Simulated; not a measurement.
# F6Ti2Ga2, r2SCAN: a self-consistent calculation at fixed positions

Program: an electronic-structure code (development build), plane waves with its own PAW datasets. The cell is a known structure type with other elements put in, at an estimated volume. It was generated, and needn't be a real material.

## Input

Lengths are in Å, energies in eV and positions fractional. Keys for the starting density, mixing and convergence are left out.

```yaml
crystal:
  lattice:
    - [2.565296, -4.915306, 0.0]
    - [0.0, 3.127061, -4.57848]
    - [3.426416, 4.915306, 0.0]
  atoms:
    - { symbol: F, position: [0.53, 0.785, 0.67] }
    - { symbol: F, position: [0.215, 0.075, 0.67] }
    - { symbol: F, position: [0.925, 0.47, 0.67] }
    - { symbol: F, position: [0.47, 0.215, 0.33] }
    - { symbol: F, position: [0.785, 0.925, 0.33] }
    - { symbol: F, position: [0.075, 0.53, 0.33] }
    - { symbol: Ti, position: [0.142, 0.858, 0.426] }
    - { symbol: Ti, position: [0.858, 0.142, 0.574] }
    - { symbol: Ga, position: [0.352, 0.648, 0.056] }
    - { symbol: Ga, position: [0.648, 0.352, 0.944] }
kpoints:
  mp_grid: { grid: [4, 4, 4], shift: [0.0, 0.0, 0.5] }
magnetization:
  spin_polarized: false
scf:
  occupations: { method: fermi_dirac }
  lower_state_search: "off"
hamiltonian:
  pseudopotentials: { kind: paw }
  xc: r2scan
basis:
  ecutwfc: 500
```

## Result

- Free energy: -17452.5569 eV per cell, -1745.2557 eV per atom (its zero depends on the PAW datasets)
- Energy extrapolated to zero smearing: -17452.3640 eV per cell
- Valence electrons: 92
- k-points at the start of the run: 12
- Spin: not polarised

Electrons near each atom are the smooth valence density's integral over a sphere (radii in Å: F 0.96, Ti 1.40, Ga 1.40). The spheres may overlap, only waves up to 11 Å⁻¹ are summed, and the values aren't ionic charges.

| Atom | Electrons |
|---|---|
| F 1 | 6.79 |
| F 2 | 6.79 |
| F 3 | 6.79 |
| F 4 | 6.79 |
| F 5 | 6.79 |
| F 6 | 6.79 |
| Ti 7 | 11.39 |
| Ti 8 | 11.39 |
| Ga 9 | 11.63 |
| Ga 10 | 11.63 |

Long-wave Fourier components of the smooth valence density, as its integral over the cell times exp(-iG·r), in electrons:

| h k l | d, Å | Re | Im |
|---|---|---|---|
| 0 0 1 | 5.065 | -14.8 | 0.00 |
| 1 0 0 | 4.579 | 0.42 | 0.00 |
| 0 1 0 | 4.579 | 0.42 | 0.00 |
| 1 -1 -1 | 4.579 | 0.42 | 0.00 |
| 1 -1 0 | 4.059 | -13.9 | 0.00 |
| 0 1 1 | 4.059 | -13.9 | 0.00 |
| 1 0 -1 | 4.059 | -13.9 | 0.00 |
| 0 1 -1 | 2.979 | -25.6 | 0.00 |
| 1 0 1 | 2.979 | -25.6 | 0.00 |
| 1 -1 -2 | 2.979 | -25.6 | 0.00 |
| 2 -1 -1 | 2.772 | 16.0 | 0.00 |
| 1 1 0 | 2.772 | 16.0 | 0.00 |
| 1 -2 -1 | 2.772 | 16.0 | 0.00 |
| 1 -1 1 | 2.568 | 0.03 | 0.00 |

This state isn't known to be the ground state.
